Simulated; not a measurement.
# KF2BrCo, a composed functional: a self-consistent calculation at fixed positions

Program: an electronic-structure code (development build), plane waves with its own PAW datasets. The cell is a crystal's, with a point defect. It was generated, and needn't be a real material.

## Input

Lengths are in Å, energies in eV and positions fractional. Keys for the starting density, mixing and convergence are left out.

```yaml
crystal:
  lattice:
    - [4.380541, -0.001309, -0.00585]
    - [-0.001309, 4.369615, -0.002015]
    - [-0.00585, -0.002015, 4.375063]
  atoms:
    - { symbol: K, position: [0.003232, 0.990343, 0.993999] }
    - { symbol: F, position: [0.008768, 0.500069, 0.504163] }
    - { symbol: F, position: [0.513556, 0.999945, 0.502738] }
    - { symbol: Br, position: [0.500124, 0.502314, 0.000871] }
    - { symbol: Co, position: [0.502996, 0.496948, 0.496467] }
kpoints:
  mp_grid: { grid: [4, 4, 4], shift: [0.0, 0.0, 0.0] }
magnetization:
  spin_polarized: false
scf:
  occupations: { method: fermi_dirac, width: 0.0302 }
  lower_state_search: "off"
hamiltonian:
  pseudopotentials: { kind: paw }
  xc: { exchange: { pbe: 0.46, rpbe: 0.54 }, correlation: pbe }
basis:
  ecutwfc: 420
```

## Result

- Free energy: -11075.4599 eV per cell, -2215.0920 eV per atom (its zero depends on the PAW datasets)
- Energy extrapolated to zero smearing: -11075.4519 eV per cell
- Valence electrons: 47
- k-points at the start of the run: 36
- Spin: not polarised

Electrons near each atom are the smooth valence density's integral over a sphere (radii in Å: K 1.40, F 0.96, Br 1.40, Co 1.39). The spheres may overlap, only waves up to 11 Å⁻¹ are summed, and the values aren't ionic charges.

| Atom | Electrons |
|---|---|
| K 1 | 7.90 |
| F 2 | 6.66 |
| F 3 | 6.66 |
| Br 4 | 6.51 |
| Co 5 | 16.66 |

Long-wave Fourier components of the smooth valence density, as its integral over the cell times exp(-iG·r), in electrons:

| h k l | d, Å | Re | Im |
|---|---|---|---|
| 1 0 0 | 4.380 | -12.5 | 0.33 |
| 0 0 1 | 4.375 | -15.8 | 0.17 |
| 0 1 0 | 4.370 | -12.5 | 0.20 |
| 1 0 -1 | 3.100 | 14.8 | -1.06 |
| 1 -1 0 | 3.095 | 9.74 | -0.07 |
| 0 1 -1 | 3.093 | 14.8 | 0.15 |
| 1 1 0 | 3.093 | 9.75 | 0.95 |
| 1 0 1 | 3.091 | 14.8 | 0.04 |
| 0 1 1 | 3.090 | 14.8 | 1.05 |
| 1 1 -1 | 2.529 | 4.61 | -0.24 |
| 1 -1 -1 | 2.528 | 4.60 | -0.25 |
| 1 -1 1 | 2.525 | 4.56 | -0.89 |
| 1 1 1 | 2.522 | 4.54 | -0.88 |
| 2 0 0 | 2.190 | 23.7 | -1.75 |

This state isn't known to be the ground state.
